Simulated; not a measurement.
# LaAs, PBE: a self-consistent calculation at fixed positions

Program: an electronic-structure code (development build), plane waves with its own PAW datasets. The cell is a known structure type with other elements put in, then strained and with its atoms displaced. It was generated, and needn't be a real material.

## Input

Lengths are in Å, energies in eV and positions fractional. Keys for the starting density, mixing and convergence are left out.

```yaml
crystal:
  lattice:
    - [-0.006244, 3.037662, 3.003378]
    - [2.987976, 0.008223, 2.988911]
    - [2.941756, 2.976975, 0.054443]
  atoms:
    - { symbol: La, position: [0.982421, 0.947432, 0.995369] }
    - { symbol: As, position: [0.570599, 0.526786, 0.504176] }
kpoints:
  mp_grid: { grid: [5, 5, 5], shift: [0.5, 0.0, 0.0] }
magnetization:
  spin_polarized: false
scf:
  occupations: { method: fermi_dirac }
  lower_state_search: "off"
hamiltonian:
  pseudopotentials: { kind: paw }
  xc: pbe
basis:
  ecutwfc: 420
```

## Result

- Free energy: -11107.9963 eV per cell, -5553.9981 eV per atom (its zero depends on the PAW datasets)
- Energy extrapolated to zero smearing: -11107.9961 eV per cell
- Valence electrons: 26
- k-points at the start of the run: 63
- Spin: not polarised

Electrons near each atom are the smooth valence density's integral over a sphere (radii in Å: La 1.40, As 1.40). The spheres may overlap, only waves up to 11 Å⁻¹ are summed, and the values aren't ionic charges.

| Atom | Electrons |
|---|---|
| La 1 | 8.42 |
| As 2 | 14.46 |

Long-wave Fourier components of the smooth valence density, as its integral over the cell times exp(-iG·r), in electrons:

| h k l | d, Å | Re | Im |
|---|---|---|---|
| 1 0 0 | 3.471 | -5.03 | 5.33 |
| 1 1 1 | 3.462 | -4.44 | 8.95 |
| 0 1 0 | 3.450 | -6.19 | 3.48 |
| 0 0 1 | 3.379 | -6.08 | 0.43 |
| 1 0 1 | 3.002 | 13.1 | -4.08 |
| 1 1 0 | 2.968 | 11.7 | -4.18 |
| 0 1 1 | 2.967 | 13.6 | -0.59 |
| 2 1 1 | 2.136 | 5.06 | -5.72 |
| 1 -1 0 | 2.130 | 9.02 | -2.44 |
| 1 2 1 | 2.113 | 6.40 | -4.19 |
| 1 1 2 | 2.092 | 7.35 | -3.78 |
| 0 1 -1 | 2.087 | 8.88 | -0.58 |
| 1 0 -1 | 2.084 | 8.36 | -2.88 |
| 2 0 1 | 1.825 | -2.98 | 5.34 |

This state isn't known to be the ground state.
